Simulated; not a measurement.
# TbGe2Co2, a composed functional: a self-consistent calculation at fixed positions

Program: an electronic-structure code (development build), plane waves with its own PAW datasets. The cell is strained, with displaced atoms. It was generated, and needn't be a real material.

## Input

Lengths are in Å, energies in eV and positions fractional. Keys for the starting density, mixing and convergence are left out.

```yaml
crystal:
  lattice:
    - [-0.005441, 3.998151, 0.003239]
    - [3.997988, -0.005441, 0.008921]
    - [1.984946, 1.992242, -5.080714]
  atoms:
    - { symbol: Tb, position: [0.007777, 0.019569, 0.990568] }
    - { symbol: Ge, position: [0.379745, 0.394407, 0.227516] }
    - { symbol: Ge, position: [0.599266, 0.638214, 0.753496] }
    - { symbol: Co, position: [0.718568, 0.234048, 0.510073] }
    - { symbol: Co, position: [0.283787, 0.693124, 0.44931] }
kpoints:
  mp_grid: { grid: [5, 5, 4], shift: [0.0, 0.5, 0.5] }
magnetization:
  spin_polarized: false
scf:
  occupations: { method: gaussian, width: 0.0997 }
  lower_state_search: "off"
hamiltonian:
  pseudopotentials: { kind: paw }
  xc: { exchange: { slater: 0.4, b88: 0.6 }, correlation: lda }
basis:
  ecutwfc: 420
```

## Result

- Free energy: -28746.0930 eV per cell, -5749.2186 eV per atom (its zero depends on the PAW datasets)
- Energy extrapolated to zero smearing: -28746.0258 eV per cell
- Valence electrons: 81
- k-points at the start of the run: 50
- Spin: not polarised

Electrons near each atom are the smooth valence density's integral over a sphere (radii in Å: Tb 1.40, Ge 1.40, Co 1.39). The spheres may overlap, only waves up to 11 Å⁻¹ are summed, and the values aren't ionic charges.

| Atom | Electrons |
|---|---|
| Tb 1 | 16.94 |
| Ge 2 | 13.67 |
| Ge 3 | 13.32 |
| Co 4 | 16.84 |
| Co 5 | 17.09 |

Long-wave Fourier components of the smooth valence density, as its integral over the cell times exp(-iG·r), in electrons:

| h k l | d, Å | Re | Im |
|---|---|---|---|
| 0 0 1 | 5.087 | -12.1 | -2.77 |
| 0 1 0 | 3.727 | -5.62 | -0.88 |
| 1 0 0 | 3.723 | -8.92 | -1.74 |
| 1 0 1 | 3.719 | -1.13 | -1.71 |
| 0 1 1 | 3.715 | 5.49 | 2.90 |
| 1 -1 0 | 2.831 | 7.01 | 9.45 |
| 1 1 1 | 2.823 | 6.87 | -9.20 |
| 0 1 -1 | 2.592 | 19.7 | -3.86 |
| 1 0 -1 | 2.588 | 29.3 | -2.27 |
| 1 0 2 | 2.584 | 25.7 | 3.86 |
| 0 1 2 | 2.580 | 10.8 | -5.23 |
| 0 0 2 | 2.543 | 13.3 | 4.52 |
| 1 -1 1 | 2.476 | 32.1 | -1.13 |
| 1 1 0 | 2.473 | 33.6 | 3.23 |

This state isn't known to be the ground state.
